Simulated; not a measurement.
# F2, PBE: a self-consistent calculation at fixed positions

Program: an electronic-structure code (development build), plane waves with its own PAW datasets. The system is an isolated atom, molecule or cluster in a periodic box.

## Input

Lengths are in Å, energies in eV and positions fractional. Keys for the starting density, mixing and convergence are left out.

```yaml
crystal:
  lattice:
    - [7.17306, 0.0, 0.0]
    - [0.0, 10.385068, 0.0]
    - [0.0, 0.0, 9.405551]
  atoms:
    - { symbol: F, position: [0.102289, 0.014743, 0.89945] }
    - { symbol: F, position: [0.948486, 0.939976, 0.918492] }
kpoints:
  mp_grid: { grid: [1, 1, 1], shift: [0.0, 0.0, 0.0] }
magnetization:
  spin_polarized: false
scf:
  occupations: { method: fermi_dirac }
  lower_state_search: "off"
hamiltonian:
  pseudopotentials: { kind: paw }
  xc: pbe
basis:
  ecutwfc: 420
```

## Result

- Free energy: -1611.1319 eV per cell, -805.5660 eV per atom (its zero depends on the PAW datasets)
- Energy extrapolated to zero smearing: -1611.1319 eV per cell
- Valence electrons: 14
- k-points at the start of the run: 1
- Spin: not polarised

Electrons near each atom are the smooth valence density's integral over a sphere (radii in Å: F 0.96). The spheres may overlap, only waves up to 11 Å⁻¹ are summed, and the values aren't ionic charges.

| Atom | Electrons |
|---|---|
| F 1 | 6.69 |
| F 2 | 6.69 |

Long-wave Fourier components of the smooth valence density, as its integral over the cell times exp(-iG·r), in electrons:

| h k l | d, Å | Re | Im |
|---|---|---|---|
| 0 1 0 | 10.385 | 13.1 | 1.88 |
| 0 0 1 | 9.406 | 11.4 | 7.33 |
| 1 0 0 | 7.173 | 11.6 | -1.87 |
| 0 1 1 | 6.971 | 9.83 | 8.53 |
| 0 1 -1 | 6.971 | 11.5 | -5.27 |
| 1 1 0 | 5.902 | 9.77 | -0.17 |
| 1 -1 0 | 5.902 | 12.0 | -3.73 |
| 1 0 1 | 5.704 | 10.8 | 4.70 |
| 1 0 -1 | 5.704 | 8.21 | -7.37 |
| 0 2 0 | 5.192 | 10.8 | 3.17 |
| 1 1 1 | 4.999 | 8.46 | 5.24 |
| 1 1 -1 | 4.999 | 7.46 | -4.98 |
| 1 -1 1 | 4.999 | 11.9 | 3.29 |
| 1 -1 -1 | 4.999 | 7.67 | -9.16 |

This state isn't known to be the ground state.
